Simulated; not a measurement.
# Ba3Al6Ge6, r2SCAN: a self-consistent calculation at fixed positions

Program: an electronic-structure code (development build), plane waves with its own PAW datasets. The cell is a slab in vacuum. It was generated, and needn't be a real material.

## Input

Lengths are in Å, energies in eV and positions fractional. Keys for the starting density, mixing and convergence are left out.

```yaml
crystal:
  lattice:
    - [4.425611, 0.0, 0.0]
    - [0.172298, 7.64308, 0.0]
    - [0.0, 0.0, 27.24252466]
  atoms:
    - { symbol: Ba, position: [0.361415, 0.005746, 0.4057809] }
    - { symbol: Ba, position: [0.863235, 0.060057, 0.54271961] }
    - { symbol: Ba, position: [0.386775, 0.074729, 0.6879878] }
    - { symbol: Al, position: [0.934529, 0.641028, 0.35834968] }
    - { symbol: Al, position: [0.381164, 0.690697, 0.49701624] }
    - { symbol: Al, position: [0.816243, 0.691686, 0.63209567] }
    - { symbol: Al, position: [0.470825, 0.374897, 0.3120122] }
    - { symbol: Al, position: [0.847115, 0.381952, 0.4498648] }
    - { symbol: Al, position: [0.353606, 0.403215, 0.58700719] }
    - { symbol: Ge, position: [0.901171, 0.27606, 0.35954718] }
    - { symbol: Ge, position: [0.372628, 0.301788, 0.50233966] }
    - { symbol: Ge, position: [0.849542, 0.29875, 0.63340616] }
    - { symbol: Ge, position: [0.436163, 0.743965, 0.31393143] }
    - { symbol: Ge, position: [0.911618, 0.774368, 0.45246195] }
    - { symbol: Ge, position: [0.322381, 0.797583, 0.58422404] }
kpoints:
  mp_grid: { grid: [4, 3, 1], shift: [0.5, 0.5, 0.0] }
magnetization:
  spin_polarized: false
scf:
  occupations: { method: fermi_dirac }
  lower_state_search: "off"
hamiltonian:
  pseudopotentials: { kind: paw }
  xc: r2scan
efield:
  axis: 3
  dipole_correction: true
basis:
  ecutwfc: 500
```

## Result

- Free energy: -46953.5857 eV per cell, -3130.2390 eV per atom (its zero depends on the PAW datasets)
- Energy extrapolated to zero smearing: -46953.4844 eV per cell
- Valence electrons: 132
- k-points at the start of the run: 6
- Spin: not polarised

Electrons near each atom are the smooth valence density's integral over a sphere (radii in Å: Ba 1.40, Al 1.40, Ge 1.40). The spheres may overlap, only waves up to 11 Å⁻¹ are summed, and the values aren't ionic charges.

| Atom | Electrons |
|---|---|
| Ba 1 | 7.43 |
| Ba 2 | 7.48 |
| Ba 3 | 7.37 |
| Al 4 | 1.88 |
| Al 5 | 1.96 |
| Al 6 | 1.73 |
| Al 7 | 1.77 |
| Al 8 | 1.85 |
| Al 9 | 1.93 |
| Ge 10 | 13.00 |
| Ge 11 | 13.09 |
| Ge 12 | 12.96 |
| Ge 13 | 12.76 |
| Ge 14 | 13.04 |
| Ge 15 | 13.00 |

Long-wave Fourier components of the smooth valence density, as the integral over the cell of the density times exp(-iG·r), in electrons:

| h k l | d, Å | Re | Im |
|---|---|---|---|
| 0 0 1 | 27.242 | -97.5 | -6.17 |
| 0 0 2 | 13.621 | 26.6 | 3.33 |
| 0 0 3 | 9.081 | 20.2 | 6.02 |
| 0 1 0 | 7.643 | 9.60 | -4.53 |
| 0 1 1 | 7.359 | 4.10 | 9.63 |
| 0 1 -1 | 7.359 | -19.1 | -2.21 |
| 0 0 4 | 6.811 | -18.6 | -10.5 |
| 0 1 2 | 6.665 | -4.86 | -3.26 |
| 0 1 -2 | 6.665 | 11.9 | 2.72 |
| 0 1 3 | 5.848 | -5.65 | -9.97 |
| 0 1 -3 | 5.848 | 3.20 | -0.73 |
| 0 0 5 | 5.449 | -5.39 | 3.15 |
| 0 1 4 | 5.085 | 8.19 | 12.7 |
| 0 1 -4 | 5.085 | -8.46 | 1.37 |

This state isn't known to be the ground state.
